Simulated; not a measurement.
# Bi4Ni4O12, PBE +U: a self-consistent calculation at fixed positions

Program: an electronic-structure code (development build), plane waves with its own PAW datasets. The cell is a known structure type with other elements put in, at an estimated volume, with no exact symmetry. It was generated, and needn't be a real material.

## Input

Lengths are in Å, energies in eV and positions fractional. Keys for the starting density, mixing and convergence are left out.

```yaml
crystal:
  lattice:
    - [5.57554377, 3.29875757, -4.55934184]
    - [-2.7877473, 4.88920555, 0.0]
    - [2.78789685, 1.59044799, 4.55934184]
  atoms:
    - { symbol: Bi, position: [0.445315, 0.096545, 0.640985] }
    - { symbol: Bi, position: [0.945315, 0.596545, 0.140985] }
    - { symbol: Bi, position: [0.44555, 0.59665, 0.14125] }
    - { symbol: Bi, position: [0.94555, 0.09665, 0.64125] }
    - { symbol: Ni, position: [0.1677, 0.037, 0.1398] }
    - { symbol: Ni, position: [0.6677, 0.537, 0.6398] }
    - { symbol: Ni, position: [0.1649, 0.5384, 0.6406] }
    - { symbol: Ni, position: [0.6649, 0.0384, 0.1406] }
    - { symbol: O, position: [0.109, 0.299, 0.907] }
    - { symbol: O, position: [0.609, 0.799, 0.407] }
    - { symbol: O, position: [0.408, 0.985, 0.056] }
    - { symbol: O, position: [0.908, 0.485, 0.556] }
    - { symbol: O, position: [0.184, 0.719, 0.345] }
    - { symbol: O, position: [0.684, 0.219, 0.845] }
    - { symbol: O, position: [0.185, 0.215, 0.448] }
    - { symbol: O, position: [0.685, 0.715, 0.948] }
    - { symbol: O, position: [0.11, 0.778, 0.874] }
    - { symbol: O, position: [0.61, 0.278, 0.374] }
    - { symbol: O, position: [0.3985, 0.4865, 0.7175] }
    - { symbol: O, position: [0.8985, 0.9865, 0.2175] }
kpoints:
  mp_grid: { grid: [3, 3, 3], shift: [0.0, 0.5, 0.5] }
magnetization:
  spin_polarized: true
scf:
  occupations: { method: fermi_dirac }
hamiltonian:
  pseudopotentials: { kind: paw }
  xc: pbe
  hubbard:
    projectors: all-electron-ortho-atomic
    sites: [{ species: Ni, l: d, u_eff: 2.01 }]
basis:
  ecutwfc: 420
```

## Result

- Free energy: -79739.2914 eV per cell, -3986.9646 eV per atom (its zero depends on the PAW datasets)
- Energy extrapolated to zero smearing: -79739.1551 eV per cell
- Valence electrons: 204
- k-points at the start of the run: 14
- Spin: collinear

Electrons near each atom are the smooth valence density's integral over a sphere (radii in Å: Bi 1.40, Ni 1.38, O 0.95). The spheres may overlap, only waves up to 11 Å⁻¹ are summed, and the values aren't ionic charges. The spin moments are the program's own, from other spheres that don't overlap.

| Atom | Electrons | Spin moment, μB |
|---|---|---|
| Bi 1 | 12.68 | -0.01 |
| Bi 2 | 12.68 | -0.01 |
| Bi 3 | 12.66 | 0.00 |
| Bi 4 | 12.66 | 0.00 |
| Ni 5 | 17.66 | 1.26 |
| Ni 6 | 17.66 | 1.26 |
| Ni 7 | 18.02 | 0.89 |
| Ni 8 | 18.02 | 0.89 |
| O 9 | 5.61 | -0.01 |
| O 10 | 5.61 | -0.01 |
| O 11 | 5.62 | 0.00 |
| O 12 | 5.62 | 0.00 |
| O 13 | 5.61 | -0.01 |
| O 14 | 5.61 | -0.01 |
| O 15 | 5.61 | 0.00 |
| O 16 | 5.61 | 0.00 |
| O 17 | 5.63 | -0.01 |
| O 18 | 5.63 | -0.01 |
| O 19 | 5.61 | -0.01 |
| O 20 | 5.61 | -0.01 |

Long-wave Fourier components of the smooth valence density, as the integral over the cell of the density times exp(-iG·r), in electrons:

| h k l | d, Å | Re | Im |
|---|---|---|---|
| 1 1 0 | 4.616 | -1.31 | 1.19 |
| 1 0 1 | 4.560 | 0.81 | 0.53 |
| 1 -1 0 | 4.559 | -2.19 | 0.36 |
| 1 0 -1 | 4.559 | -2.05 | -0.71 |
| 0 1 1 | 3.961 | 36.7 | -23.3 |
| 0 1 -1 | 3.961 | 14.5 | 41.6 |
| 2 0 0 | 3.961 | -1.86 | -42.6 |
| 2 1 1 | 2.814 | -59.4 | 28.0 |
| 0 2 0 | 2.814 | 42.9 | -47.0 |
| 2 1 -1 | 2.813 | -13.4 | -62.3 |
| 0 0 2 | 2.788 | -10.2 | -58.7 |
| 2 -1 -1 | 2.788 | 35.6 | -50.4 |
| 2 -1 1 | 2.788 | -57.2 | -22.7 |
| 1 2 1 | 2.403 | 0.89 | -1.69 |

This state isn't known to be the ground state.
